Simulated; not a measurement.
# Na2Au2Bi2, r2SCAN: a self-consistent calculation at fixed positions

Program: an electronic-structure code (development build), plane waves with its own PAW datasets. The cell is a known structure type with other elements put in, then strained and with its atoms displaced. It was generated, and needn't be a real material.

## Input

Lengths are in Å, energies in eV and positions fractional. Keys for the starting density, mixing and convergence are left out.

```yaml
crystal:
  lattice:
    - [2.439284, 3.974343, -0.054756]
    - [-2.365769, 3.931899, 0.040482]
    - [-0.172341, -0.014913, 8.473611]
  atoms:
    - { symbol: Na, position: [0.339026, 0.329902, 0.248523] }
    - { symbol: Na, position: [0.667882, 0.66799, 0.750264] }
    - { symbol: Au, position: [0.99804, 0.998818, 0.996972] }
    - { symbol: Au, position: [0.999408, 0.993163, 0.501666] }
    - { symbol: Bi, position: [0.347927, 0.335501, 0.751555] }
    - { symbol: Bi, position: [0.653819, 0.667317, 0.248446] }
kpoints:
  mp_grid: { grid: [4, 5, 2], shift: [0.0, 0.0, 0.0] }
magnetization:
  spin_polarized: false
scf:
  occupations: { method: methfessel_paxton, width: 0.0812 }
  lower_state_search: "off"
hamiltonian:
  pseudopotentials: { kind: paw }
  xc: r2scan
basis:
  ecutwfc: 500
```

## Result

- Free energy: -54123.8349 eV per cell, -9020.6391 eV per atom (its zero depends on the PAW datasets)
- Energy extrapolated to zero smearing: -54123.8348 eV per cell
- Valence electrons: 86
- k-points at the start of the run: 22
- Spin: not polarised

Electrons near each atom are the smooth valence density's integral over a sphere (radii in Å: Na 1.40, Au 1.40, Bi 1.40). The spheres may overlap, only waves up to 11 Å⁻¹ are summed, and the values aren't ionic charges.

| Atom | Electrons |
|---|---|
| Na 1 | 8.51 |
| Na 2 | 8.51 |
| Au 3 | 17.64 |
| Au 4 | 17.64 |
| Bi 5 | 12.81 |
| Bi 6 | 12.81 |

Long-wave Fourier components of the smooth valence density, as its integral over the cell times exp(-iG·r), in electrons:

| h k l | d, Å | Re | Im |
|---|---|---|---|
| 0 0 1 | 8.469 | 0.36 | 0.52 |
| 0 0 2 | 4.234 | -6.50 | 0.14 |
| 1 0 0 | 4.137 | 9.80 | 0.47 |
| 0 1 0 | 4.071 | 11.5 | 0.78 |
| 1 1 0 | 3.953 | 12.8 | 1.18 |
| 1 0 -1 | 3.771 | -3.70 | -0.52 |
| 0 1 1 | 3.717 | 3.93 | -0.36 |
| 1 0 1 | 3.665 | 3.18 | 0.66 |
| 0 1 -1 | 3.624 | -3.95 | -0.70 |
| 1 1 -1 | 3.586 | 4.58 | -0.77 |
| 1 1 1 | 3.578 | -4.79 | 0.14 |
| 1 0 -2 | 3.014 | 39.3 | -0.26 |
| 0 1 2 | 2.984 | 37.8 | 0.81 |
| 1 0 2 | 2.907 | 38.3 | 0.24 |

This state isn't known to be the ground state.
